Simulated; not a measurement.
# SiF6N2, PBE: a self-consistent calculation at fixed positions

Program: an electronic-structure code (development build), plane waves with its own PAW datasets. The cell is strained, with displaced atoms. It was generated, and needn't be a real material.

## Input

Lengths are in Å, energies in eV and positions fractional. Keys for the starting density, mixing and convergence are left out.

```yaml
crystal:
  lattice:
    - [5.627983, -0.003341, -0.001871]
    - [-2.816884, 4.885609, 0.006733]
    - [-0.001549, 0.005544, 4.667361]
  atoms:
    - { symbol: Si, position: [0.003401, 0.007096, 0.001714] }
    - { symbol: F, position: [0.124193, 0.863616, 0.198366] }
    - { symbol: F, position: [0.144236, 0.286232, 0.2055] }
    - { symbol: F, position: [0.74349, 0.895023, 0.176886] }
    - { symbol: F, position: [0.83983, 0.116937, 0.790639] }
    - { symbol: F, position: [0.26042, 0.13557, 0.773587] }
    - { symbol: F, position: [0.848508, 0.723669, 0.813228] }
    - { symbol: "N", position: [0.327765, 0.649959, 0.279468] }
    - { symbol: "N", position: [0.681672, 0.355589, 0.763306] }
kpoints:
  mp_grid: { grid: [4, 4, 4], shift: [0.0, 0.5, 0.0] }
magnetization:
  spin_polarized: false
scf:
  occupations: { method: fermi_dirac }
  lower_state_search: "off"
hamiltonian:
  pseudopotentials: { kind: paw }
  xc: pbe
basis:
  ecutwfc: 420
```

## Result

- Free energy: -6240.0569 eV per cell, -693.3397 eV per atom (its zero depends on the PAW datasets)
- Energy extrapolated to zero smearing: -6239.9079 eV per cell
- Valence electrons: 56
- k-points at the start of the run: 32
- Spin: not polarised

Electrons near each atom are the smooth valence density's integral over a sphere (radii in Å: Si 1.40, F 0.96, N 1.02). The spheres may overlap, only waves up to 11 Å⁻¹ are summed, and the values aren't ionic charges.

| Atom | Electrons |
|---|---|
| Si 1 | 10.21 |
| F 2 | 6.81 |
| F 3 | 6.74 |
| F 4 | 6.88 |
| F 5 | 6.75 |
| F 6 | 6.76 |
| F 7 | 6.76 |
| N 8 | 3.99 |
| N 9 | 3.99 |

Long-wave Fourier components of the smooth valence density, as its integral over the cell times exp(-iG·r), in electrons:

| h k l | d, Å | Re | Im |
|---|---|---|---|
| 0 1 0 | 4.884 | 13.0 | -0.23 |
| 1 -1 0 | 4.879 | 13.7 | 1.14 |
| 1 0 0 | 4.874 | 13.4 | 1.18 |
| 0 0 1 | 4.667 | 13.1 | 0.44 |
| 0 1 1 | 3.378 | 15.5 | 1.68 |
| 1 -1 -1 | 3.376 | -5.50 | -0.65 |
| 1 0 1 | 3.372 | -6.58 | 1.70 |
| 0 1 -1 | 3.370 | -4.40 | 0.82 |
| 1 0 -1 | 3.370 | 17.5 | 4.23 |
| 1 -1 1 | 3.370 | 16.6 | 0.60 |
| 1 -2 0 | 2.820 | -0.37 | 1.24 |
| 1 1 0 | 2.817 | -0.11 | 2.43 |
| 2 -1 0 | 2.814 | -0.19 | -1.50 |
| 0 2 0 | 2.442 | -9.52 | 0.49 |

This state isn't known to be the ground state.
